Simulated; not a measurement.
# Bi2YIO4, PBEsol with spin-orbit coupling: a self-consistent calculation at fixed positions

Program: an electronic-structure code (development build), plane waves with its own PAW datasets. The cell matches entry 1526549 of the Crystallography Open Database, at 1.020 times its volume per atom.

## Input

Lengths are in Å, energies in eV and positions fractional. Keys for the starting density, mixing and convergence are left out.

```yaml
crystal:
  lattice:
    - [3.92416393, 0.0, 0.0]
    - [0.0, 3.92416393, 0.0]
    - [0.0, 0.0, 9.61685452]
  atoms:
    - { symbol: Bi, position: [0.5, 0.5, 0.7414] }
    - { symbol: Bi, position: [0.5, 0.5, 0.2586] }
    - { symbol: "Y", position: [0.0, 0.0, 0.0] }
    - { symbol: I, position: [0.0, 0.0, 0.5] }
    - { symbol: O, position: [0.5, 0.0, 0.858] }
    - { symbol: O, position: [0.0, 0.5, 0.858] }
    - { symbol: O, position: [0.5, 0.0, 0.142] }
    - { symbol: O, position: [0.0, 0.5, 0.142] }
kpoints:
  mp_grid: { grid: [5, 5, 2], shift: [0.5, 0.5, 0.5] }
magnetization:
  noncollinear: true
  spin_orbit: true
scf:
  occupations: { method: fermi_dirac }
hamiltonian:
  pseudopotentials: { kind: paw_fr }
  xc: pbesol
basis:
  ecutwfc: 420
```

## Result

- Free energy: -38045.0600 eV per cell, -4755.6325 eV per atom (its zero depends on the PAW datasets)
- Energy extrapolated to zero smearing: -38045.0599 eV per cell
- Valence electrons: 82
- k-points at the start of the run: 6
- Spin: spinor wavefunctions, with every site's spin moment under 0.01 μB

Electrons near each atom are the smooth valence density's integral over a sphere (radii in Å: Bi 1.40, Y 1.40, I 1.40, O 0.95). The spheres may overlap, only waves up to 11 Å⁻¹ are summed, and the values aren't ionic charges.

| Atom | Electrons |
|---|---|
| Bi 1 | 12.74 |
| Bi 2 | 12.74 |
| Y 3 | 8.90 |
| I 4 | 15.10 |
| O 5 | 5.65 |
| O 6 | 5.65 |
| O 7 | 5.65 |
| O 8 | 5.65 |

Long-wave Fourier components of the smooth valence density, as the integral over the cell of the density times exp(-iG·r), in electrons:

| h k l | d, Å | Re | Im |
|---|---|---|---|
| 0 0 1 | 9.617 | 7.18 | 0.00 |
| 0 0 2 | 4.808 | -5.41 | 0.00 |
| 0 1 0 | 3.924 | -0.59 | 0.00 |
| 1 0 0 | 3.924 | -0.59 | 0.00 |
| 0 1 1 | 3.633 | -4.21 | 0.00 |
| 0 1 -1 | 3.633 | -4.21 | 0.00 |
| 1 0 1 | 3.633 | -4.21 | 0.00 |
| 1 0 -1 | 3.633 | -4.21 | 0.00 |
| 0 0 3 | 3.206 | -19.1 | 0.00 |
| 0 1 2 | 3.040 | 31.4 | 0.00 |
| 0 1 -2 | 3.040 | 31.4 | 0.00 |
| 1 0 2 | 3.040 | 31.4 | 0.00 |
| 1 0 -2 | 3.040 | 31.4 | 0.00 |
| 1 1 0 | 2.775 | 11.5 | 0.00 |

This state isn't known to be the ground state.
